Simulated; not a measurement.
# Ba2S6Ta2, r2SCAN: a self-consistent calculation at fixed positions

Program: an electronic-structure code (development build), plane waves with its own PAW datasets. The cell is strained, with displaced atoms. It was generated, and needn't be a real material.

## Input

Lengths are in Å, energies in eV and positions fractional. Keys for the starting density, mixing and convergence are left out.

```yaml
crystal:
  lattice:
    - [6.926947, 0.078523, -0.143239]
    - [-3.395471, 6.085099, 0.187906]
    - [-0.120182, 0.112661, 5.945263]
  atoms:
    - { symbol: Ba, position: [0.313315, 0.666692, 0.72412] }
    - { symbol: Ba, position: [0.728175, 0.350623, 0.190729] }
    - { symbol: S, position: [0.144155, 0.331939, 0.267704] }
    - { symbol: S, position: [0.918426, 0.262712, 0.757978] }
    - { symbol: S, position: [0.689989, 0.831495, 0.179643] }
    - { symbol: S, position: [0.823757, 0.641063, 0.764312] }
    - { symbol: S, position: [0.15585, 0.835908, 0.243154] }
    - { symbol: S, position: [0.320553, 0.103735, 0.804436] }
    - { symbol: Ta, position: [0.006051, 0.003065, 0.936327] }
    - { symbol: Ta, position: [0.020789, 0.029447, 0.484515] }
kpoints:
  mp_grid: { grid: [3, 3, 3], shift: [0.0, 0.5, 0.0] }
magnetization:
  spin_polarized: false
scf:
  occupations: { method: fermi_dirac }
  lower_state_search: "off"
hamiltonian:
  pseudopotentials: { kind: paw }
  xc: r2scan
basis:
  ecutwfc: 500
```

## Result

- Free energy: -37266.7999 eV per cell, -3726.6800 eV per atom (its zero depends on the PAW datasets)
- Energy extrapolated to zero smearing: -37266.7787 eV per cell
- Valence electrons: 82
- k-points at the start of the run: 14
- Spin: not polarised

Electrons near each atom are the smooth valence density's integral over a sphere (radii in Å: Ba 1.40, S 1.32, Ta 1.40). The spheres may overlap, only waves up to 11 Å⁻¹ are summed, and the values aren't ionic charges.

| Atom | Electrons |
|---|---|
| Ba 1 | 7.33 |
| Ba 2 | 7.33 |
| S 3 | 5.55 |
| S 4 | 5.52 |
| S 5 | 5.40 |
| S 6 | 5.37 |
| S 7 | 5.43 |
| S 8 | 5.69 |
| Ta 9 | 11.65 |
| Ta 10 | 11.22 |

Long-wave Fourier components of the smooth valence density, as its integral over the cell times exp(-iG·r), in electrons:

| h k l | d, Å | Re | Im |
|---|---|---|---|
| 0 1 0 | 6.120 | 16.3 | -1.48 |
| 1 0 0 | 6.087 | 26.0 | -2.26 |
| 1 -1 0 | 5.965 | 14.9 | -0.25 |
| 0 0 1 | 5.938 | 4.84 | 3.62 |
| 0 1 1 | 4.346 | -1.65 | 1.62 |
| 1 -1 -1 | 4.328 | 0.38 | -4.67 |
| 1 0 -1 | 4.288 | -6.46 | 3.19 |
| 1 0 1 | 4.214 | 3.14 | 6.36 |
| 0 1 -1 | 4.182 | 3.17 | -0.76 |
| 1 -1 1 | 4.098 | -0.96 | -2.20 |
| 1 1 0 | 3.551 | 15.1 | -9.82 |
| 1 -2 0 | 3.479 | 16.8 | -3.05 |
| 2 -1 0 | 3.461 | 16.5 | 0.90 |
| 1 -2 -1 | 3.075 | 1.30 | -5.13 |

This state isn't known to be the ground state.
